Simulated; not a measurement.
# TbInAg2, r2SCAN +U: a self-consistent calculation at fixed positions

Program: an electronic-structure code (development build), plane waves with its own PAW datasets. The cell is strained, with displaced atoms. It was generated, and needn't be a real material.

## Input

Lengths are in Å, energies in eV and positions fractional. Keys for the starting density, mixing and convergence are left out.

```yaml
crystal:
  lattice:
    - [-0.012094, 3.476105, 3.473032]
    - [3.467434, -0.010406, 3.471343]
    - [3.458769, 3.465751, -0.001741]
  atoms:
    - { symbol: Tb, position: [0.485666, 0.506681, 0.506678] }
    - { symbol: In, position: [0.028015, 0.988105, 0.985888] }
    - { symbol: Ag, position: [0.265197, 0.231618, 0.242531] }
    - { symbol: Ag, position: [0.730742, 0.780263, 0.74552] }
kpoints:
  mp_grid: { grid: [5, 5, 5], shift: [0.0, 0.0, 0.5] }
magnetization:
  spin_polarized: false
scf:
  occupations: { method: fermi_dirac, width: 0.0256 }
hamiltonian:
  pseudopotentials: { kind: paw }
  xc: r2scan
  hubbard:
    projectors: all-electron-ortho-atomic
    sites: [{ species: In, l: d, u_eff: 2.01 }]
basis:
  ecutwfc: 500
```

## Result

- Free energy: -30772.3508 eV per cell, -7693.0877 eV per atom (its zero depends on the PAW datasets)
- Energy extrapolated to zero smearing: -30772.3425 eV per cell
- Valence electrons: 70
- k-points at the start of the run: 63
- Spin: not polarised

Electrons near each atom are the smooth valence density's integral over a sphere (radii in Å: Tb 1.40, In 1.40, Ag 1.40). The spheres may overlap, only waves up to 11 Å⁻¹ are summed, and the values aren't ionic charges.

| Atom | Electrons |
|---|---|
| Tb 1 | 16.83 |
| In 2 | 11.50 |
| Ag 3 | 18.16 |
| Ag 4 | 18.17 |

Eigenvalues of the Hubbard occupation matrices (for one spin):

- In 2 4d: 1.00 1.00 1.00 1.00 1.00

Long-wave Fourier components of the smooth valence density, as its integral over the cell times exp(-iG·r), in electrons:

| h k l | d, Å | Re | Im |
|---|---|---|---|
| 1 0 0 | 4.019 | -7.87 | -2.94 |
| 0 1 0 | 4.017 | 0.00 | 1.12 |
| 0 0 1 | 4.003 | -4.28 | 1.43 |
| 1 1 1 | 4.001 | -6.15 | -0.22 |
| 1 0 1 | 3.476 | -6.38 | -1.52 |
| 1 1 0 | 3.473 | -6.52 | 0.44 |
| 0 1 1 | 3.469 | -6.30 | 0.30 |
| 1 -1 0 | 2.463 | 36.2 | 0.78 |
| 0 1 -1 | 2.457 | 36.8 | -1.66 |
| 2 1 1 | 2.457 | 36.9 | 0.33 |
| 1 0 -1 | 2.456 | 36.6 | -0.85 |
| 1 2 1 | 2.453 | 36.6 | -0.47 |
| 1 1 2 | 2.448 | 36.9 | 1.19 |
| 2 0 1 | 2.099 | 0.40 | -2.22 |

This state isn't known to be the ground state.
